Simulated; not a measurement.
# Ge8Si, a composed functional: a self-consistent calculation at fixed positions

Program: an electronic-structure code (development build), plane waves with its own PAW datasets. The system is an isolated atom, molecule or cluster in a periodic box.

## Input

Lengths are in Å, energies in eV and positions fractional. Keys for the starting density, mixing and convergence are left out.

```yaml
crystal:
  lattice:
    - [17.342424, 0.0, 0.0]
    - [0.0, 17.342424, 0.0]
    - [0.0, 0.0, 17.342424]
  atoms:
    - { symbol: Ge, position: [0.464268726, 0.5, 0.335603937] }
    - { symbol: Ge, position: [0.665730577, 0.5, 0.537171676] }
    - { symbol: Ge, position: [0.420092171, 0.400859858, 0.39661164] }
    - { symbol: Ge, position: [0.621554022, 0.400859858, 0.476163972] }
    - { symbol: Si, position: [0.5, 0.5, 0.5] }
    - { symbol: Ge, position: [0.443671266, 0.400859858, 0.610339161] }
    - { symbol: Ge, position: [0.420092171, 0.599140142, 0.39661164] }
    - { symbol: Ge, position: [0.621554022, 0.599140142, 0.476163972] }
    - { symbol: Ge, position: [0.443671266, 0.599140142, 0.610339161] }
kpoints:
  mp_grid: { grid: [1, 1, 1], shift: [0.0, 0.0, 0.0] }
magnetization:
  spin_polarized: false
scf:
  occupations: { method: fermi_dirac }
  lower_state_search: "off"
hamiltonian:
  pseudopotentials: { kind: paw }
  xc:
    exchange: { pbe: { weight: 1.0, kappa: 0.854, mu: 0.1693 } }
    correlation: pbesol
basis:
  ecutwfc: 420
```

## Result

- Free energy: -34833.0852 eV per cell, -3870.3428 eV per atom (its zero depends on the PAW datasets)
- Energy extrapolated to zero smearing: -34832.9338 eV per cell
- Valence electrons: 116
- k-points at the start of the run: 1
- Spin: not polarised

Electrons near each atom are the smooth valence density's integral over a sphere (radii in Å: Ge 1.40, Si 1.40). The spheres may overlap, only waves up to 11 Å⁻¹ are summed, and the values aren't ionic charges.

| Atom | Electrons |
|---|---|
| Ge 1 | 13.26 |
| Ge 2 | 13.24 |
| Ge 3 | 12.78 |
| Ge 4 | 12.80 |
| Si 5 | 2.99 |
| Ge 6 | 12.36 |
| Ge 7 | 12.78 |
| Ge 8 | 12.80 |
| Ge 9 | 12.36 |

Long-wave Fourier components of the smooth valence density, as its integral over the cell times exp(-iG·r), in electrons:

| h k l | d, Å | Re | Im |
|---|---|---|---|
| 0 0 1 | 17.342 | -94.8 | -11.8 |
| 0 1 0 | 17.342 | -98.7 | 0.00 |
| 1 0 0 | 17.342 | -94.3 | 5.08 |
| 0 1 1 | 12.263 | 80.3 | 11.1 |
| 0 1 -1 | 12.263 | 80.3 | -11.1 |
| 1 0 1 | 12.263 | 70.9 | 0.12 |
| 1 0 -1 | 12.263 | 79.6 | -21.6 |
| 1 1 0 | 12.263 | 79.9 | -5.71 |
| 1 -1 0 | 12.263 | 79.9 | -5.71 |
| 1 1 1 | 10.013 | -58.8 | -0.04 |
| 1 1 -1 | 10.013 | -67.8 | 20.9 |
| 1 -1 1 | 10.013 | -58.8 | -0.04 |
| 1 -1 -1 | 10.013 | -67.8 | 20.9 |
| 0 0 2 | 8.671 | 46.2 | 13.0 |

This state isn't known to be the ground state.
